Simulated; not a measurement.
# Rb7FY, a composed functional: a self-consistent calculation at fixed positions

Program: an electronic-structure code (development build), plane waves with its own PAW datasets. The system is an isolated atom, molecule or cluster in a periodic box.

## Input

Lengths are in Å, energies in eV and positions fractional. Keys for the starting density, mixing and convergence are left out.

```yaml
crystal:
  lattice:
    - [18.022734, 0.0, 0.0]
    - [0.0, 18.022734, 0.0]
    - [0.0, 0.0, 18.022734]
  atoms:
    - { symbol: Rb, position: [0.5, 0.5, 0.5] }
    - { symbol: Rb, position: [0.5, 0.31607343, 0.368022156] }
    - { symbol: Rb, position: [0.31607343, 0.31607343, 0.5] }
    - { symbol: Rb, position: [0.5, 0.5, 0.236044311] }
    - { symbol: Rb, position: [0.68392657, 0.5, 0.631977844] }
    - { symbol: Rb, position: [0.5, 0.68392657, 0.368022156] }
    - { symbol: Rb, position: [0.68392657, 0.68392657, 0.5] }
    - { symbol: F, position: [0.422750841, 0.5, 0.368022156] }
    - { symbol: "Y", position: [0.31607343, 0.5, 0.368022156] }
kpoints:
  mp_grid: { grid: [1, 1, 1], shift: [0.0, 0.0, 0.0] }
magnetization:
  spin_polarized: false
scf:
  occupations: { method: fermi_dirac }
  lower_state_search: "off"
hamiltonian:
  pseudopotentials: { kind: paw }
  xc: { exchange: b88, correlation: lda }
basis:
  ecutwfc: 420
```

## Result

- Free energy: -27980.2958 eV per cell, -3108.9218 eV per atom (its zero depends on the PAW datasets)
- Energy extrapolated to zero smearing: -27980.0972 eV per cell
- Valence electrons: 81
- k-points at the start of the run: 1
- Spin: not polarised

Electrons near each atom are the smooth valence density's integral over a sphere (radii in Å: Rb 1.40, F 0.96, Y 1.40). The spheres may overlap, only waves up to 11 Å⁻¹ are summed, and the values aren't ionic charges.

| Atom | Electrons |
|---|---|
| Rb 1 | 7.45 |
| Rb 2 | 7.44 |
| Rb 3 | 7.44 |
| Rb 4 | 7.45 |
| Rb 5 | 7.43 |
| Rb 6 | 7.44 |
| Rb 7 | 7.44 |
| F 8 | 6.78 |
| Y 9 | 9.02 |

Long-wave Fourier components of the smooth valence density, as its integral over the cell times exp(-iG·r), in electrons:

| h k l | d, Å | Re | Im |
|---|---|---|---|
| 0 0 1 | 18.023 | -55.0 | -28.3 |
| 0 1 0 | 18.023 | -58.0 | 0.00 |
| 1 0 0 | 18.023 | -56.0 | -5.13 |
| 0 1 1 | 12.744 | 36.6 | 20.1 |
| 0 1 -1 | 12.744 | 36.7 | -20.1 |
| 1 0 1 | 12.744 | 20.2 | 29.4 |
| 1 0 -1 | 12.744 | 50.5 | -22.6 |
| 1 1 0 | 12.744 | 26.2 | 5.11 |
| 1 -1 0 | 12.744 | 54.4 | 5.00 |
| 1 1 1 | 10.405 | 4.57 | -21.5 |
| 1 1 -1 | 10.405 | -24.9 | 14.8 |
| 1 -1 1 | 10.405 | -22.8 | -21.5 |
| 1 -1 -1 | 10.405 | -52.3 | 14.9 |
| 0 0 2 | 9.011 | 12.5 | 23.2 |

This state isn't known to be the ground state.
